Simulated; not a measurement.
# PtO6V, PBE with spin-orbit coupling: a self-consistent calculation at fixed positions

Program: an electronic-structure code (development build), plane waves with its own PAW datasets. The cell is a known structure type with other elements put in, at an estimated volume. It was generated, and needn't be a real material.

## Input

Lengths are in Å, energies in eV and positions fractional. Keys for the starting density, mixing and convergence are left out.

```yaml
crystal:
  lattice:
    - [2.32940992, 4.03465034, 0.0]
    - [-2.32940992, 4.03465034, 0.0]
    - [0.0, -2.68976723, 4.30956792]
  atoms:
    - { symbol: Pt, position: [0.0, 0.0, 0.0] }
    - { symbol: O, position: [0.234, 0.644, 0.745] }
    - { symbol: O, position: [0.867, 0.234, 0.745] }
    - { symbol: O, position: [0.644, 0.867, 0.745] }
    - { symbol: O, position: [0.766, 0.356, 0.255] }
    - { symbol: O, position: [0.133, 0.766, 0.255] }
    - { symbol: O, position: [0.356, 0.133, 0.255] }
    - { symbol: V, position: [0.5, 0.5, 0.5], spin: 2, spin_axis: [0.0, -0.52947, 0.84833] }
kpoints:
  mp_grid: { grid: [5, 5, 4], shift: [0.0, 0.0, 0.0] }
magnetization:
  noncollinear: true
  spin_orbit: true
scf:
  occupations: { method: fermi_dirac }
hamiltonian:
  pseudopotentials: { kind: paw_fr }
  xc: pbe
basis:
  ecutwfc: 420
```

## Result

- Free energy: -18864.7046 eV per cell, -2358.0881 eV per atom (its zero depends on the PAW datasets)
- Energy extrapolated to zero smearing: -18864.6416 eV per cell
- Valence electrons: 67
- k-points at the start of the run: 51
- Spin: spinor wavefunctions, with every site's spin moment under 0.01 μB

Electrons near each atom are the smooth valence density's integral over a sphere (radii in Å: Pt 1.40, O 0.95, V 1.40). The spheres may overlap, only waves up to 11 Å⁻¹ are summed, and the values aren't ionic charges.

| Atom | Electrons |
|---|---|
| Pt 1 | 19.73 |
| O 2 | 5.82 |
| O 3 | 5.82 |
| O 4 | 5.82 |
| O 5 | 5.82 |
| O 6 | 5.82 |
| O 7 | 5.82 |
| V 8 | 14.33 |

Long-wave Fourier components of the smooth valence density, as its integral over the cell times exp(-iG·r), in electrons:

| h k l | d, Å | Re | Im |
|---|---|---|---|
| 0 0 1 | 4.310 | 2.41 | 0.00 |
| 0 1 0 | 3.852 | 4.60 | 0.00 |
| 1 0 0 | 3.852 | 4.60 | 0.00 |
| 1 1 -1 | 3.852 | 4.60 | 0.00 |
| 0 1 -1 | 3.423 | 25.4 | 0.00 |
| 1 0 -1 | 3.423 | 25.4 | 0.00 |
| 1 1 0 | 3.423 | 25.4 | 0.00 |
| 1 0 1 | 2.522 | 11.7 | 0.00 |
| 0 1 1 | 2.522 | 11.7 | 0.00 |
| 1 1 -2 | 2.522 | 11.7 | 0.00 |
| 1 -1 0 | 2.329 | 4.84 | 0.00 |
| 1 2 -1 | 2.329 | 4.84 | 0.00 |
| 2 1 -1 | 2.329 | 4.84 | 0.00 |
| 0 1 -2 | 2.177 | -0.13 | 0.00 |

This state isn't known to be the ground state.
